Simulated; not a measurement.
# Y2S8Ge2K2, r2SCAN: a self-consistent calculation at fixed positions

Program: an electronic-structure code (development build), plane waves with its own PAW datasets. The cell is a crystal's, with a point defect. It was generated, and needn't be a real material.

## Input

Lengths are in Å, energies in eV and positions fractional. Keys for the starting density, mixing and convergence are left out.

```yaml
crystal:
  lattice:
    - [6.41478, -0.013408, 0.011886]
    - [-0.013853, 6.679172, -0.185109]
    - [-2.650627, -0.222636, 8.164931]
  atoms:
    - { symbol: "Y", position: [0.237646, 0.468932, 0.55088] }
    - { symbol: "Y", position: [0.753852, 0.974025, 0.445309] }
    - { symbol: S, position: [0.766196, 0.520148, 0.67124] }
    - { symbol: Ge, position: [0.219581, 0.003657, 0.324204] }
    - { symbol: K, position: [0.257828, 0.502421, 0.060328] }
    - { symbol: K, position: [0.729917, 0.002073, 0.935868] }
    - { symbol: Ge, position: [0.574445, 0.512467, 0.833219] }
    - { symbol: S, position: [0.419965, 0.02041, 0.162729] }
    - { symbol: S, position: [0.030346, 0.765309, 0.718806] }
    - { symbol: S, position: [0.972252, 0.266726, 0.277561] }
    - { symbol: S, position: [0.993835, 0.244423, 0.701181] }
    - { symbol: S, position: [0.011533, 0.756422, 0.296372] }
    - { symbol: S, position: [0.566408, 0.57808, 0.413194] }
    - { symbol: S, position: [0.438277, 0.075333, 0.570883] }
kpoints:
  mp_grid: { grid: [3, 3, 3], shift: [0.5, 0.5, 0.0] }
magnetization:
  spin_polarized: false
scf:
  occupations: { method: fermi_dirac }
  lower_state_search: "off"
hamiltonian:
  pseudopotentials: { kind: paw }
  xc: r2scan
basis:
  ecutwfc: 500
```

## Result

- Free energy: -26670.1645 eV per cell, -1905.0117 eV per atom (its zero depends on the PAW datasets)
- Energy extrapolated to zero smearing: -26670.0924 eV per cell
- Valence electrons: 116
- k-points at the start of the run: 14
- Spin: not polarised

Electrons near each atom are the smooth valence density's integral over a sphere (radii in Å: Y 1.40, S 1.32, Ge 1.40, K 1.40). The spheres may overlap, only waves up to 11 Å⁻¹ are summed, and the values aren't ionic charges.

| Atom | Electrons |
|---|---|
| Y 1 | 8.81 |
| Y 2 | 8.78 |
| S 3 | 5.52 |
| Ge 4 | 13.62 |
| K 5 | 7.82 |
| K 6 | 7.81 |
| Ge 7 | 13.11 |
| S 8 | 5.43 |
| S 9 | 5.27 |
| S 10 | 5.36 |
| S 11 | 5.31 |
| S 12 | 5.54 |
| S 13 | 5.34 |
| S 14 | 5.48 |

Long-wave Fourier components of the smooth valence density, as the integral over the cell of the density times exp(-iG·r), in electrons:

| h k l | d, Å | Re | Im |
|---|---|---|---|
| 0 0 1 | 8.160 | -16.9 | -0.85 |
| 0 1 0 | 6.671 | 0.51 | 0.42 |
| 1 0 0 | 6.104 | -2.63 | -4.34 |
| 1 0 -1 | 5.821 | 11.0 | 12.3 |
| 0 1 -1 | 5.312 | -8.14 | 24.5 |
| 0 1 1 | 5.030 | -6.65 | -23.4 |
| 1 -1 0 | 4.551 | 11.2 | 2.76 |
| 1 1 0 | 4.457 | 4.32 | 1.67 |
| 1 1 -1 | 4.429 | 10.6 | -2.35 |
| 1 -1 -1 | 4.344 | 2.18 | -2.75 |
| 1 0 1 | 4.295 | -24.1 | -2.54 |
| 0 0 2 | 4.080 | -5.78 | 12.6 |
| 1 0 -2 | 4.009 | 1.98 | 7.54 |
| 1 -1 1 | 3.686 | -3.99 | 10.7 |

This state isn't known to be the ground state.
